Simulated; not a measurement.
# Sc4Ga3SiMg2, a composed functional: a self-consistent calculation at fixed positions

Program: an electronic-structure code (development build), plane waves with its own PAW datasets. The cell is a crystal's, with a point defect. It was generated, and needn't be a real material.

## Input

Lengths are in Å, energies in eV and positions fractional. Keys for the starting density, mixing and convergence are left out.

```yaml
crystal:
  lattice:
    - [7.11586, -0.142434, 0.026472]
    - [-0.142434, 7.160561, -0.007538]
    - [0.014485, -0.004125, 3.922489]
  atoms:
    - { symbol: Sc, position: [0.184402, 0.666785, 0.515536] }
    - { symbol: Sc, position: [0.33619, 0.19904, 0.494271] }
    - { symbol: Sc, position: [0.821641, 0.3242, 0.495291] }
    - { symbol: Sc, position: [0.660223, 0.832914, 0.521479] }
    - { symbol: Ga, position: [0.378254, 0.883964, 0.009847] }
    - { symbol: Ga, position: [0.120192, 0.369926, 0.007836] }
    - { symbol: Ga, position: [0.621591, 0.115879, 0.045516] }
    - { symbol: Si, position: [0.892896, 0.646007, 0.008554] }
    - { symbol: Mg, position: [0.981776, 0.029964, 0.973004] }
    - { symbol: Mg, position: [0.506775, 0.532771, 0.008225] }
kpoints:
  mp_grid: { grid: [3, 3, 5], shift: [0.0, 0.5, 0.0] }
magnetization:
  spin_polarized: false
scf:
  occupations: { method: fermi_dirac, width: 0.0183 }
  lower_state_search: "off"
hamiltonian:
  pseudopotentials: { kind: paw }
  xc: { exchange: b88, correlation: none }
basis:
  ecutwfc: 420
```

## Result

- Free energy: -24176.9901 eV per cell, -2417.6990 eV per atom (its zero depends on the PAW datasets)
- Energy extrapolated to zero smearing: -24176.9850 eV per cell
- Valence electrons: 107
- k-points at the start of the run: 23
- Spin: not polarised

Electrons near each atom are the smooth valence density's integral over a sphere (radii in Å: Sc 1.40, Ga 1.40, Si 1.40, Mg 1.40). The spheres may overlap, only waves up to 11 Å⁻¹ are summed, and the values aren't ionic charges.

| Atom | Electrons |
|---|---|
| Sc 1 | 9.48 |
| Sc 2 | 9.48 |
| Sc 3 | 9.48 |
| Sc 4 | 9.51 |
| Ga 5 | 12.32 |
| Ga 6 | 12.28 |
| Ga 7 | 12.38 |
| Si 8 | 3.34 |
| Mg 9 | 9.04 |
| Mg 10 | 9.02 |

Long-wave Fourier components of the smooth valence density, as its integral over the cell times exp(-iG·r), in electrons:

| h k l | d, Å | Re | Im |
|---|---|---|---|
| 0 1 0 | 7.156 | 6.49 | -7.11 |
| 1 0 0 | 7.112 | -8.25 | -5.06 |
| 1 -1 0 | 5.148 | -13.6 | 14.6 |
| 1 1 0 | 4.947 | -5.32 | -1.16 |
| 0 0 1 | 3.922 | 17.7 | -2.00 |
| 0 2 0 | 3.578 | -2.09 | 3.87 |
| 2 0 0 | 3.556 | 1.08 | -7.02 |
| 1 0 1 | 3.445 | -3.23 | -1.11 |
| 0 1 -1 | 3.442 | 10.9 | -4.26 |
| 0 1 1 | 3.437 | 4.29 | -5.00 |
| 1 0 -1 | 3.424 | -5.03 | -8.09 |
| 1 -2 0 | 3.249 | -3.29 | -2.60 |
| 2 -1 0 | 3.236 | 2.10 | 6.62 |
| 1 2 0 | 3.146 | 1.85 | 7.57 |

This state isn't known to be the ground state.
